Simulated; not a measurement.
# Pr2O2I2, a composed functional: a self-consistent calculation at fixed positions

Program: an electronic-structure code (development build), plane waves with its own PAW datasets. The cell is strained, with displaced atoms. It was generated, and needn't be a real material.

## Input

Lengths are in Å, energies in eV and positions fractional. Keys for the starting density, mixing and convergence are left out.

```yaml
crystal:
  lattice:
    - [4.086314, 0.111717, -0.157096]
    - [0.111717, 3.931682, 0.05201]
    - [-0.352256, 0.116623, 9.236083]
  atoms:
    - { symbol: Pr, position: [0.013873, 0.495081, 0.130018] }
    - { symbol: Pr, position: [0.498009, 0.99355, 0.864378] }
    - { symbol: O, position: [0.982956, 0.000999, 0.001503] }
    - { symbol: O, position: [0.497809, 0.498623, 0.002393] }
    - { symbol: I, position: [0.998583, 0.488861, 0.671099] }
    - { symbol: I, position: [0.502924, 0.007909, 0.325297] }
kpoints:
  mp_grid: { grid: [5, 5, 2], shift: [0.0, 0.0, 0.5] }
magnetization:
  spin_polarized: false
scf:
  occupations: { method: fermi_dirac, width: 0.0906 }
  lower_state_search: standard
hamiltonian:
  pseudopotentials: { kind: paw }
  xc: { exchange: r2scan, correlation: pbesol }
basis:
  ecutwfc: 500
```

## Result

- Free energy: -30143.1598 eV per cell, -5023.8600 eV per atom (its zero depends on the PAW datasets)
- Energy extrapolated to zero smearing: -30142.8783 eV per cell
- Valence electrons: 72
- k-points at the start of the run: 25
- Spin: not polarised

Electrons near each atom are the smooth valence density's integral over a sphere (radii in Å: Pr 1.40, O 0.95, I 1.40). The spheres may overlap, only waves up to 11 Å⁻¹ are summed, and the values aren't ionic charges.

| Atom | Electrons |
|---|---|
| Pr 1 | 10.46 |
| Pr 2 | 10.44 |
| O 3 | 5.77 |
| O 4 | 5.76 |
| I 5 | 15.18 |
| I 6 | 15.19 |

Long-wave Fourier components of the smooth valence density, as its integral over the cell times exp(-iG·r), in electrons:

| h k l | d, Å | Re | Im |
|---|---|---|---|
| 0 0 1 | 9.213 | 12.5 | -0.05 |
| 0 0 2 | 4.606 | -5.89 | -0.66 |
| 1 0 0 | 4.072 | -0.07 | 0.04 |
| 0 1 0 | 3.926 | 0.02 | -1.48 |
| 1 0 -1 | 3.836 | 0.20 | -10.8 |
| 0 1 1 | 3.650 | -0.14 | -9.74 |
| 1 0 1 | 3.622 | -0.38 | 10.3 |
| 0 1 -1 | 3.574 | 0.21 | 10.9 |
| 1 0 -2 | 3.176 | 1.32 | 29.9 |
| 0 0 3 | 3.071 | 20.4 | -0.15 |
| 0 1 2 | 3.032 | -1.39 | 28.8 |
| 0 1 -2 | 2.946 | -0.19 | -26.7 |
| 1 0 2 | 2.940 | 0.26 | -26.9 |
| 1 1 0 | 2.911 | -21.4 | 0.47 |

This state isn't known to be the ground state.
